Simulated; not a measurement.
# Ge2BaAl2, a composed functional: a self-consistent calculation at fixed positions

Program: an electronic-structure code (development build), plane waves with its own PAW datasets. The cell is strained, with displaced atoms. It was generated, and needn't be a real material.

## Input

Lengths are in Å, energies in eV and positions fractional. Keys for the starting density, mixing and convergence are left out.

```yaml
crystal:
  lattice:
    - [0.006459, 4.088868, 0.038888]
    - [4.20074, 0.006459, 0.011511]
    - [2.085099, 1.985159, -6.687026]
  atoms:
    - { symbol: Ge, position: [0.367378, 0.315694, 0.261057] }
    - { symbol: Ge, position: [0.653416, 0.6774, 0.738359] }
    - { symbol: Ba, position: [0.0369, 0.974499, 0.986613] }
    - { symbol: Al, position: [0.743512, 0.24386, 0.503211] }
    - { symbol: Al, position: [0.246028, 0.788741, 0.48681] }
kpoints:
  mp_grid: { grid: [3, 3, 2], shift: [0, 0, 0] }
magnetization:
  spin_polarized: false
scf:
  occupations: { method: fermi_dirac, width: 0.019 }
hamiltonian:
  pseudopotentials: { kind: paw }
  xc:
    exchange: pbe
    correlation: pbe
    exx: { coeff: 0.155, omega: 0.277 }
basis:
  ecutwfc: 420
```

## Result

The hybrid ran on the mesh above. Its free energy and density were then corrected to a 5×5×3 mesh, by adding the change that a PBE run showed between the two meshes.

- Free energy: -15620.4617 eV per cell, -3124.0923 eV per atom (its zero depends on the PAW datasets)
- Valence electrons: 44
- k-points at the start of the run: 10
- Spin: not polarised

Electrons near each atom are the smooth valence density's integral over a sphere (radii in Å: Ge 1.40, Ba 1.40, Al 1.40). The spheres may overlap, only waves up to 11 Å⁻¹ are summed, and the values aren't ionic charges.

| Atom | Electrons |
|---|---|
| Ge 1 | 13.14 |
| Ge 2 | 13.11 |
| Ba 3 | 7.39 |
| Al 4 | 2.13 |
| Al 5 | 2.18 |

Long-wave Fourier components of the smooth valence density, as its integral over the cell times exp(-iG·r), in electrons:

| h k l | d, Å | Re | Im |
|---|---|---|---|
| 0 0 1 | 6.711 | 1.56 | 0.52 |
| 0 1 0 | 4.015 | -4.01 | 0.60 |
| 0 1 1 | 4.003 | -14.9 | 0.83 |
| 1 0 0 | 3.932 | -8.94 | -0.28 |
| 1 0 1 | 3.891 | -11.5 | 0.29 |
| 0 0 2 | 3.356 | -15.0 | 0.71 |
| 0 1 -1 | 3.071 | 21.8 | 0.69 |
| 0 1 2 | 3.054 | 14.1 | 1.41 |
| 1 0 -1 | 3.047 | 19.5 | -2.18 |
| 1 0 2 | 2.990 | 17.5 | -1.09 |
| 1 1 1 | 2.934 | 20.1 | -0.66 |
| 1 -1 0 | 2.925 | 20.7 | -2.98 |
| 1 1 0 | 2.706 | -4.91 | 0.12 |
| 1 -1 -1 | 2.691 | 5.97 | -1.42 |

This state isn't known to be the ground state.
